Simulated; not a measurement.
# H5Cs3Be, r2SCAN: a self-consistent calculation at fixed positions

Program: an electronic-structure code (development build), plane waves with its own PAW datasets. The system is an isolated atom, molecule or cluster in a periodic box.

## Input

Lengths are in Å, energies in eV and positions fractional. Keys for the starting density, mixing and convergence are left out.

```yaml
crystal:
  lattice:
    - [13.458184, 0.0, 0.0]
    - [0.0, 13.513189, 0.0]
    - [0.0, 0.0, 13.727773]
  atoms:
    - { symbol: H, position: [0.668317837, 0.540326348, 0.489990406] }
    - { symbol: Cs, position: [0.619723393, 0.669667937, 0.674831486] }
    - { symbol: H, position: [0.500414987, 0.332932399, 0.462843534] }
    - { symbol: Cs, position: [0.331682163, 0.330332063, 0.629107389] }
    - { symbol: Cs, position: [0.494808396, 0.52545247, 0.325168514] }
    - { symbol: H, position: [0.397639635, 0.571267579, 0.656733407] }
    - { symbol: H, position: [0.337264587, 0.528266003, 0.502346572] }
    - { symbol: H, position: [0.435435059, 0.665323349, 0.515116328] }
    - { symbol: Be, position: [0.389843148, 0.585966373, 0.557409521] }
kpoints:
  mp_grid: { grid: [1, 1, 1], shift: [0.0, 0.0, 0.0] }
magnetization:
  spin_polarized: false
scf:
  occupations: { method: fermi_dirac }
  lower_state_search: "off"
hamiltonian:
  pseudopotentials: { kind: paw }
  xc: r2scan
basis:
  ecutwfc: 500
```

## Result

- Free energy: -17229.2861 eV per cell, -1914.3651 eV per atom (its zero depends on the PAW datasets)
- Energy extrapolated to zero smearing: -17229.2856 eV per cell
- Valence electrons: 34
- k-points at the start of the run: 1
- Spin: not polarised

Electrons near each atom are the smooth valence density's integral over a sphere (radii in Å: H 0.66, Cs 1.40, Be 1.31). The spheres may overlap, only waves up to 11 Å⁻¹ are summed, and the values aren't ionic charges.

| Atom | Electrons |
|---|---|
| H 1 | 0.55 |
| Cs 2 | 6.66 |
| H 3 | 0.55 |
| Cs 4 | 6.66 |
| Cs 5 | 6.66 |
| H 6 | 0.71 |
| H 7 | 0.74 |
| H 8 | 0.71 |
| Be 9 | 2.43 |

Long-wave Fourier components of the smooth valence density, as its integral over the cell times exp(-iG·r), in electrons:

| h k l | d, Å | Re | Im |
|---|---|---|---|
| 0 0 1 | 13.728 | -20.6 | 7.02 |
| 0 1 0 | 13.513 | -22.2 | 3.04 |
| 1 0 0 | 13.458 | -24.0 | -3.79 |
| 0 1 1 | 9.630 | 12.3 | -0.95 |
| 0 1 -1 | 9.630 | 14.6 | 0.06 |
| 1 0 1 | 9.610 | 15.2 | 2.00 |
| 1 0 -1 | 9.610 | 13.0 | 5.67 |
| 1 1 0 | 9.536 | 7.32 | -1.30 |
| 1 -1 0 | 9.536 | 25.5 | 6.27 |
| 1 1 1 | 7.832 | -3.67 | -10.1 |
| 1 1 -1 | 7.832 | -5.59 | 8.13 |
| 1 -1 1 | 7.832 | -16.8 | 1.91 |
| 1 -1 -1 | 7.832 | -11.6 | -8.89 |
| 0 0 2 | 6.864 | -2.82 | -8.20 |

This state isn't known to be the ground state.
